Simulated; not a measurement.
# Al2Rb4, r2SCAN: a self-consistent calculation at fixed positions

Program: an electronic-structure code (development build), plane waves with its own PAW datasets. The cell is a known structure type with other elements put in, at an estimated volume. It was generated, and needn't be a real material.

## Input

Lengths are in Å, energies in eV and positions fractional. Keys for the starting density, mixing and convergence are left out.

```yaml
crystal:
  lattice:
    - [0.0, 6.325626, 0.0]
    - [7.801234, -3.162813, 0.0]
    - [3.377784, 0.0, -7.21079]
  atoms:
    - { symbol: Al, position: [0.818, 0.636, 0.631] }
    - { symbol: Al, position: [0.182, 0.364, 0.369] }
    - { symbol: Rb, position: [0.145, 0.29, 0.895] }
    - { symbol: Rb, position: [0.855, 0.71, 0.105] }
    - { symbol: Rb, position: [0.524, 0.048, 0.743] }
    - { symbol: Rb, position: [0.476, 0.952, 0.257] }
kpoints:
  mp_grid: { grid: [3, 3, 3], shift: [0.0, 0.5, 0.0] }
magnetization:
  spin_polarized: false
scf:
  occupations: { method: fermi_dirac, width: 0.0175 }
  lower_state_search: "off"
hamiltonian:
  pseudopotentials: { kind: paw }
  xc: r2scan
basis:
  ecutwfc: 500
```

## Result

- Free energy: -14189.0616 eV per cell, -2364.8436 eV per atom (its zero depends on the PAW datasets)
- Energy extrapolated to zero smearing: -14189.0578 eV per cell
- Valence electrons: 42
- k-points at the start of the run: 10
- Spin: not polarised

Electrons near each atom are the smooth valence density's integral over a sphere (radii in Å: Al 1.40, Rb 1.40). The spheres may overlap, only waves up to 11 Å⁻¹ are summed, and the values aren't ionic charges.

| Atom | Electrons |
|---|---|
| Al 1 | 1.56 |
| Al 2 | 1.56 |
| Rb 3 | 7.45 |
| Rb 4 | 7.45 |
| Rb 5 | 7.44 |
| Rb 6 | 7.44 |

Long-wave Fourier components of the smooth valence density, as its integral over the cell times exp(-iG·r), in electrons:

| h k l | d, Å | Re | Im |
|---|---|---|---|
| 0 0 1 | 7.211 | 7.90 | 0.00 |
| 0 1 0 | 7.065 | 7.34 | 0.00 |
| 0 1 1 | 6.650 | 8.94 | 0.00 |
| 1 0 0 | 5.773 | -3.43 | 0.00 |
| 1 -1 0 | 5.773 | -3.43 | 0.00 |
| 1 0 1 | 4.944 | 7.82 | 0.00 |
| 1 -1 -1 | 4.944 | 7.82 | 0.00 |
| 0 1 -1 | 4.229 | -10.7 | 0.00 |
| 1 0 -1 | 4.168 | 3.08 | 0.00 |
| 1 -1 1 | 4.168 | 3.08 | 0.00 |
| 0 1 2 | 3.963 | 0.48 | 0.00 |
| 1 1 1 | 3.943 | -7.88 | 0.00 |
| 1 -2 -1 | 3.943 | -7.88 | 0.00 |
| 0 2 1 | 3.890 | -3.41 | 0.00 |

This state isn't known to be the ground state.
